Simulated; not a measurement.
# Li3CaCl16Gd4, PBE: a self-consistent calculation at fixed positions

Program: an electronic-structure code (development build), plane waves with its own PAW datasets. The cell is a crystal's, with a point defect. It was generated, and needn't be a real material.

## Input

Lengths are in Å, energies in eV and positions fractional. Keys for the starting density, mixing and convergence are left out.

```yaml
crystal:
  lattice:
    - [-3.226144, 9.614518, 6.418433]
    - [6.781052, 0.098249, 0.016703]
    - [3.422642, 3.555612, -6.83864]
  atoms:
    - { symbol: Li, position: [0.190878, 0.148147, 0.934755] }
    - { symbol: Ca, position: [0.683031, 0.136301, 0.432604] }
    - { symbol: Li, position: [0.312562, 0.871596, 0.572143] }
    - { symbol: Li, position: [0.812131, 0.877378, 0.056637] }
    - { symbol: Cl, position: [0.434106, 0.677684, 0.511413] }
    - { symbol: Cl, position: [0.930104, 0.670018, 0.026725] }
    - { symbol: Cl, position: [0.085921, 0.032627, 0.682961] }
    - { symbol: Cl, position: [0.580978, 0.029508, 0.170694] }
    - { symbol: Cl, position: [0.270354, 0.23986, 0.353999] }
    - { symbol: Cl, position: [0.769871, 0.231682, 0.862104] }
    - { symbol: Cl, position: [0.367708, 0.373333, 0.95873] }
    - { symbol: Cl, position: [0.863459, 0.375726, 0.449871] }
    - { symbol: Cl, position: [0.056857, 0.327712, 0.975738] }
    - { symbol: Cl, position: [0.557862, 0.316335, 0.472481] }
    - { symbol: Cl, position: [0.415648, 0.967207, 0.811771] }
    - { symbol: Cl, position: [0.905947, 0.973263, 0.324757] }
    - { symbol: Cl, position: [0.226422, 0.749086, 0.15844] }
    - { symbol: Cl, position: [0.732414, 0.774207, 0.633266] }
    - { symbol: Cl, position: [0.129721, 0.61847, 0.544954] }
    - { symbol: Cl, position: [0.626923, 0.626774, 0.033428] }
    - { symbol: Gd, position: [0.438892, 0.638162, 0.186386] }
    - { symbol: Gd, position: [0.939011, 0.623839, 0.691908] }
    - { symbol: Gd, position: [0.062978, 0.382438, 0.31877] }
    - { symbol: Gd, position: [0.562954, 0.373073, 0.81674] }
kpoints:
  mp_grid: { grid: [2, 3, 3], shift: [0.0, 0.5, 0.5] }
magnetization:
  spin_polarized: false
scf:
  occupations: { method: fermi_dirac, width: 0.1332 }
  lower_state_search: "off"
hamiltonian:
  pseudopotentials: { kind: paw }
  xc: pbe
basis:
  ecutwfc: 420
```

## Result

- Free energy: -57054.5107 eV per cell, -2377.2713 eV per atom (its zero depends on the PAW datasets)
- Energy extrapolated to zero smearing: -57051.9909 eV per cell
- Valence electrons: 203
- k-points at the start of the run: 10
- Spin: not polarised

Electrons near each atom are the smooth valence density's integral over a sphere (radii in Å: Li 1.40, Ca 1.40, Cl 1.28, Gd 1.40). The spheres may overlap, only waves up to 11 Å⁻¹ are summed, and the values aren't ionic charges.

| Atom | Electrons |
|---|---|
| Li 1 | 2.66 |
| Ca 2 | 8.79 |
| Li 3 | 2.66 |
| Li 4 | 2.69 |
| Cl 5 | 6.23 |
| Cl 6 | 6.23 |
| Cl 7 | 6.21 |
| Cl 8 | 6.28 |
| Cl 9 | 6.22 |
| Cl 10 | 6.24 |
| Cl 11 | 6.24 |
| Cl 12 | 6.31 |
| Cl 13 | 6.23 |
| Cl 14 | 6.32 |
| Cl 15 | 6.22 |
| Cl 16 | 6.21 |
| Cl 17 | 6.24 |
| Cl 18 | 6.29 |
| Cl 19 | 6.24 |
| Cl 20 | 6.24 |
| Gd 21 | 15.63 |
| Gd 22 | 15.61 |
| Gd 23 | 15.61 |
| Gd 24 | 15.62 |

Long-wave Fourier components of the smooth valence density, as its integral over the cell times exp(-iG·r), in electrons:

| h k l | d, Å | Re | Im |
|---|---|---|---|
| 1 0 0 | 11.527 | -3.12 | 6.28 |
| 0 0 1 | 7.643 | -5.52 | -3.03 |
| 1 0 -1 | 6.732 | -0.22 | -5.41 |
| 0 1 0 | 6.070 | -34.2 | -3.94 |
| 1 0 1 | 6.061 | -33.9 | -1.50 |
| 1 -1 -1 | 6.039 | -33.5 | -5.70 |
| 0 1 1 | 5.979 | -4.35 | 3.01 |
| 1 -1 0 | 5.856 | -8.35 | 3.54 |
| 2 0 0 | 5.764 | 34.7 | -3.35 |
| 1 1 0 | 4.990 | 0.31 | 5.89 |
| 2 -1 -1 | 4.884 | 1.83 | 3.58 |
| 2 0 -1 | 4.876 | 5.27 | 1.45 |
| 1 1 1 | 4.790 | -0.84 | -6.38 |
| 2 -1 0 | 4.650 | 0.76 | -4.62 |

This state isn't known to be the ground state.
